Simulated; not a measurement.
# RbI3Sn, LDA: a self-consistent calculation at fixed positions

Program: an electronic-structure code (development build), plane waves with its own PAW datasets. The cell is a crystal's, with a point defect. It was generated, and needn't be a real material.

## Input

Lengths are in Å, energies in eV and positions fractional. Keys for the starting density, mixing and convergence are left out.

```yaml
crystal:
  lattice:
    - [6.262716, 0.030612, 0.025248]
    - [0.030612, 6.212215, -0.019964]
    - [0.025248, -0.019964, 6.219588]
  atoms:
    - { symbol: Rb, position: [0.999703, 0.984827, 0.040202] }
    - { symbol: I, position: [0.016724, 0.501781, 0.528911] }
    - { symbol: I, position: [0.50578, 0.007332, 0.498036] }
    - { symbol: I, position: [0.492798, 0.509207, 0.984015] }
    - { symbol: Sn, position: [0.503959, 0.481724, 0.502975] }
kpoints:
  mp_grid: { grid: [3, 3, 3], shift: [0.0, 0.0, 0.5] }
magnetization:
  spin_polarized: false
scf:
  occupations: { method: fermi_dirac }
  lower_state_search: "off"
hamiltonian:
  pseudopotentials: { kind: paw }
  xc: lda
basis:
  ecutwfc: 420
```

## Result

- Free energy: -31121.9330 eV per cell, -6224.3866 eV per atom (its zero depends on the PAW datasets)
- Energy extrapolated to zero smearing: -31121.9329 eV per cell
- Valence electrons: 74
- k-points at the start of the run: 14
- Spin: not polarised

Electrons near each atom are the smooth valence density's integral over a sphere (radii in Å: Rb 1.40, I 1.40, Sn 1.40). The spheres may overlap, only waves up to 11 Å⁻¹ are summed, and the values aren't ionic charges.

| Atom | Electrons |
|---|---|
| Rb 1 | 7.39 |
| I 2 | 15.07 |
| I 3 | 15.08 |
| I 4 | 15.10 |
| Sn 5 | 12.04 |

Long-wave Fourier components of the smooth valence density, as the integral over the cell of the density times exp(-iG·r), in electrons:

| h k l | d, Å | Re | Im |
|---|---|---|---|
| 1 0 0 | 6.262 | -19.8 | -1.39 |
| 0 0 1 | 6.219 | -19.7 | 2.43 |
| 0 1 0 | 6.212 | -19.6 | -0.33 |
| 1 1 0 | 4.432 | 3.25 | 3.96 |
| 1 0 1 | 4.431 | 3.64 | -0.44 |
| 0 1 -1 | 4.409 | 2.71 | 8.47 |
| 1 0 -1 | 4.395 | 2.99 | 0.50 |
| 1 -1 0 | 4.389 | 3.02 | 0.44 |
| 0 1 1 | 4.381 | 2.80 | -2.54 |
| 1 1 1 | 3.611 | 30.2 | -4.65 |
| 1 1 -1 | 3.607 | 30.3 | -0.93 |
| 1 -1 1 | 3.603 | 29.8 | -0.81 |
| 1 -1 -1 | 3.568 | 30.5 | 2.92 |
| 2 0 0 | 3.131 | 43.9 | -2.43 |

This state isn't known to be the ground state.
